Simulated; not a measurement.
# Cd2Sb4F6Br4, r2SCAN: a self-consistent calculation at fixed positions

Program: an electronic-structure code (development build), plane waves with its own PAW datasets. The cell is a known structure type with other elements put in, at an estimated volume. It was generated, and needn't be a real material.

## Input

Lengths are in Å, energies in eV and positions fractional. Keys for the starting density, mixing and convergence are left out.

```yaml
crystal:
  lattice:
    - [0.0, 3.699958, 0.0]
    - [9.648747, -1.849979, 0.0]
    - [-4.23579, 1.849979, -9.765232]
  atoms:
    - { symbol: Cd, position: [0.3494, 0.15202, 0.45322] }
    - { symbol: Cd, position: [0.6506, 0.84798, 0.54678] }
    - { symbol: Sb, position: [0.04515, 0.3076, 0.2173] }
    - { symbol: Sb, position: [0.95485, 0.6924, 0.7827] }
    - { symbol: Sb, position: [0.70357, 0.31698, 0.90984] }
    - { symbol: Sb, position: [0.29643, 0.68302, 0.09016] }
    - { symbol: F, position: [0.32098, 0.50351, 0.86155] }
    - { symbol: F, position: [0.67902, 0.49649, 0.13845] }
    - { symbol: F, position: [0.09883, 0.1723, 0.97464] }
    - { symbol: F, position: [0.90117, 0.8277, 0.02536] }
    - { symbol: F, position: [0.45991, 0.13546, 0.21564] }
    - { symbol: F, position: [0.54009, 0.86454, 0.78436] }
    - { symbol: Br, position: [0.21239, 0.07395, 0.64917] }
    - { symbol: Br, position: [0.78761, 0.92605, 0.35083] }
    - { symbol: Br, position: [0.89597, 0.3383, 0.54636] }
    - { symbol: Br, position: [0.10403, 0.6617, 0.45364] }
kpoints:
  mp_grid: { grid: [5, 2, 2], shift: [0.0, 0.0, 0.0] }
magnetization:
  spin_polarized: false
scf:
  occupations: { method: gaussian, width: 0.0963 }
  lower_state_search: "off"
hamiltonian:
  pseudopotentials: { kind: paw }
  xc: r2scan
basis:
  ecutwfc: 500
```

## Result

- Free energy: -58559.5107 eV per cell, -3659.9694 eV per atom (its zero depends on the PAW datasets)
- Energy extrapolated to zero smearing: -58559.5023 eV per cell
- Valence electrons: 170
- k-points at the start of the run: 12
- Spin: not polarised

Electrons near each atom are the smooth valence density's integral over a sphere (radii in Å: Cd 1.40, Sb 1.40, F 0.96, Br 1.40). The spheres may overlap, only waves up to 11 Å⁻¹ are summed, and the values aren't ionic charges.

| Atom | Electrons |
|---|---|
| Cd 1 | 18.85 |
| Cd 2 | 18.85 |
| Sb 3 | 12.62 |
| Sb 4 | 12.62 |
| Sb 5 | 12.64 |
| Sb 6 | 12.64 |
| F 7 | 6.64 |
| F 8 | 6.64 |
| F 9 | 6.63 |
| F 10 | 6.63 |
| F 11 | 6.65 |
| F 12 | 6.65 |
| Br 13 | 6.25 |
| Br 14 | 6.25 |
| Br 15 | 6.23 |
| Br 16 | 6.23 |

Long-wave Fourier components of the smooth valence density, as its integral over the cell times exp(-iG·r), in electrons:

| h k l | d, Å | Re | Im |
|---|---|---|---|
| 0 0 1 | 9.765 | -1.61 | 0.00 |
| 0 1 0 | 8.852 | 7.20 | 0.00 |
| 0 1 -1 | 8.439 | -11.7 | 0.00 |
| 0 1 1 | 5.551 | -50.3 | 0.00 |
| 0 1 -2 | 5.249 | -3.27 | 0.00 |
| 0 0 2 | 4.883 | 20.2 | 0.00 |
| 0 2 -1 | 4.816 | 5.48 | 0.00 |
| 0 2 0 | 4.426 | -36.9 | 0.00 |
| 0 2 -2 | 4.220 | -16.0 | 0.00 |
| 0 1 2 | 3.698 | 27.7 | 0.00 |
| 1 0 0 | 3.614 | -3.36 | 0.00 |
| 1 -1 1 | 3.614 | -3.36 | 0.00 |
| 0 1 -3 | 3.546 | -18.7 | 0.00 |
| 0 2 1 | 3.537 | -12.8 | 0.00 |

This state isn't known to be the ground state.
